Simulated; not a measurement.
# PdRb2Br6, r2SCAN: a self-consistent calculation at fixed positions

Program: an electronic-structure code (development build), plane waves with its own PAW datasets. The cell is a slab in vacuum. It was generated, and needn't be a real material.

## Input

Lengths are in Å, energies in eV and positions fractional. Keys for the starting density, mixing and convergence are left out.

```yaml
crystal:
  lattice:
    - [7.247023, 0.0, 0.0]
    - [-3.585514, -6.330478, 0.0]
    - [0.0, 0.0, 20.05735469]
  atoms:
    - { symbol: Pd, position: [0.17322, 0.817471, 0.50240952] }
    - { symbol: Rb, position: [0.533589, 0.488559, 0.5762153] }
    - { symbol: Rb, position: [0.845592, 0.16846, 0.4237847] }
    - { symbol: Br, position: [0.51088, 0.986497, 0.56977804] }
    - { symbol: Br, position: [0.968166, 0.928426, 0.57552687] }
    - { symbol: Br, position: [0.87297, 0.640435, 0.42617762] }
    - { symbol: Br, position: [0.310535, 0.638316, 0.42407334] }
    - { symbol: Br, position: [0.320984, 0.146607, 0.42459174] }
    - { symbol: Br, position: [0.988098, 0.492884, 0.56287796] }
kpoints:
  mp_grid: { grid: [3, 3, 1], shift: [0.5, 0.0, 0.0] }
magnetization:
  spin_polarized: false
scf:
  occupations: { method: fermi_dirac }
  lower_state_search: "off"
hamiltonian:
  pseudopotentials: { kind: paw }
  xc: r2scan
efield:
  axis: 3
  dipole_correction: true
  amplitude: 0.045
basis:
  ecutwfc: 500
```

## Result

- Free energy: -30308.0367 eV per cell, -3367.5596 eV per atom (its zero depends on the PAW datasets)
- Energy extrapolated to zero smearing: -30308.0322 eV per cell
- Valence electrons: 78
- k-points at the start of the run: 5
- Spin: not polarised

Electrons near each atom are the smooth valence density's integral over a sphere (radii in Å: Pd 1.40, Rb 1.40, Br 1.40). The spheres may overlap, only waves up to 11 Å⁻¹ are summed, and the values aren't ionic charges.

| Atom | Electrons |
|---|---|
| Pd 1 | 17.31 |
| Rb 2 | 7.45 |
| Rb 3 | 7.45 |
| Br 4 | 6.07 |
| Br 5 | 6.08 |
| Br 6 | 6.09 |
| Br 7 | 6.05 |
| Br 8 | 6.04 |
| Br 9 | 6.13 |

Long-wave Fourier components of the smooth valence density, as its integral over the cell times exp(-iG·r), in electrons:

| h k l | d, Å | Re | Im |
|---|---|---|---|
| 0 0 1 | 20.057 | -70.5 | -0.42 |
| 0 0 2 | 10.029 | 50.6 | 0.40 |
| 0 0 3 | 6.686 | -25.6 | 0.23 |
| 0 1 0 | 6.330 | 4.32 | 14.9 |
| 1 0 0 | 6.306 | 9.53 | -11.3 |
| 1 -1 0 | 6.273 | -11.5 | -14.7 |
| 0 1 1 | 6.037 | -6.53 | -15.1 |
| 0 1 -1 | 6.037 | -2.24 | -14.3 |
| 1 0 1 | 6.016 | -10.9 | 9.21 |
| 1 0 -1 | 6.016 | -7.65 | 13.6 |
| 1 -1 1 | 5.987 | 13.2 | 16.3 |
| 1 -1 -1 | 5.987 | 9.62 | 12.2 |
| 0 1 2 | 5.353 | 8.30 | 14.8 |
| 0 1 -2 | 5.353 | 0.90 | 13.2 |

This state isn't known to be the ground state.
